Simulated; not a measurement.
# KIn9Ni2, r2SCAN: a self-consistent calculation at fixed positions

Program: an electronic-structure code (development build), plane waves with its own PAW datasets. The cell is a crystal's, with a point defect. It was generated, and needn't be a real material.

## Input

Lengths are in Å, energies in eV and positions fractional. Keys for the starting density, mixing and convergence are left out.

```yaml
crystal:
  lattice:
    - [4.658313, 7.627895, 0.219195]
    - [-4.379157, 7.466724, 0.028886]
    - [0.09174, 0.069045, 4.139723]
  atoms:
    - { symbol: K, position: [0.001981, 0.998635, 0.981285] }
    - { symbol: In, position: [0.324043, 0.324291, 0.017389] }
    - { symbol: Ni, position: [0.685441, 0.652636, 0.996744] }
    - { symbol: In, position: [0.195205, 0.230142, 0.511431] }
    - { symbol: In, position: [0.774191, 0.418303, 0.497109] }
    - { symbol: In, position: [0.558847, 0.219048, 0.505607] }
    - { symbol: In, position: [0.800294, 0.784618, 0.443128] }
    - { symbol: In, position: [0.221938, 0.581629, 0.472447] }
    - { symbol: In, position: [0.420251, 0.806467, 0.502655] }
    - { symbol: Ni, position: [0.001032, 0.493519, 0.990349] }
    - { symbol: In, position: [0.487398, 0.5099, 0.003582] }
    - { symbol: In, position: [0.485707, 0.998882, 0.997764] }
kpoints:
  mp_grid: { grid: [3, 3, 4], shift: [0.5, 0.5, 0.5] }
magnetization:
  spin_polarized: false
scf:
  occupations: { method: methfessel_paxton, width: 0.0611 }
  lower_state_search: "off"
hamiltonian:
  pseudopotentials: { kind: paw }
  xc: r2scan
basis:
  ecutwfc: 500
```

## Result

- Free energy: -63736.8808 eV per cell, -5311.4067 eV per atom (its zero depends on the PAW datasets)
- Energy extrapolated to zero smearing: -63736.8808 eV per cell
- Valence electrons: 162
- k-points at the start of the run: 18
- Spin: not polarised

Electrons near each atom are the smooth valence density's integral over a sphere (radii in Å: K 1.40, In 1.40, Ni 1.38). The spheres may overlap, only waves up to 11 Å⁻¹ are summed, and the values aren't ionic charges.

| Atom | Electrons |
|---|---|
| K 1 | 7.83 |
| In 2 | 12.07 |
| Ni 3 | 17.65 |
| In 4 | 11.59 |
| In 5 | 11.43 |
| In 6 | 11.59 |
| In 7 | 11.39 |
| In 8 | 11.54 |
| In 9 | 11.48 |
| Ni 10 | 17.37 |
| In 11 | 11.66 |
| In 12 | 11.68 |

Long-wave Fourier components of the smooth valence density, as its integral over the cell times exp(-iG·r), in electrons:

| h k l | d, Å | Re | Im |
|---|---|---|---|
| 1 0 0 | 7.869 | -20.2 | 1.86 |
| 0 1 0 | 7.628 | -34.5 | 3.10 |
| 1 1 0 | 7.541 | -34.0 | -6.08 |
| 1 -1 0 | 4.513 | 10.4 | -2.88 |
| 2 1 0 | 4.459 | 9.65 | -0.08 |
| 1 2 0 | 4.328 | 20.2 | 2.17 |
| 0 0 1 | 4.135 | 9.31 | -3.07 |
| 2 0 0 | 3.934 | 3.23 | -0.14 |
| 0 2 0 | 3.814 | 5.60 | -2.47 |
| 2 2 0 | 3.770 | 8.14 | 7.33 |
| 1 0 1 | 3.744 | 1.85 | 6.00 |
| 1 1 1 | 3.676 | -11.9 | -5.50 |
| 0 1 -1 | 3.666 | -17.3 | 4.14 |
| 0 1 1 | 3.606 | -10.5 | 6.85 |

This state isn't known to be the ground state.
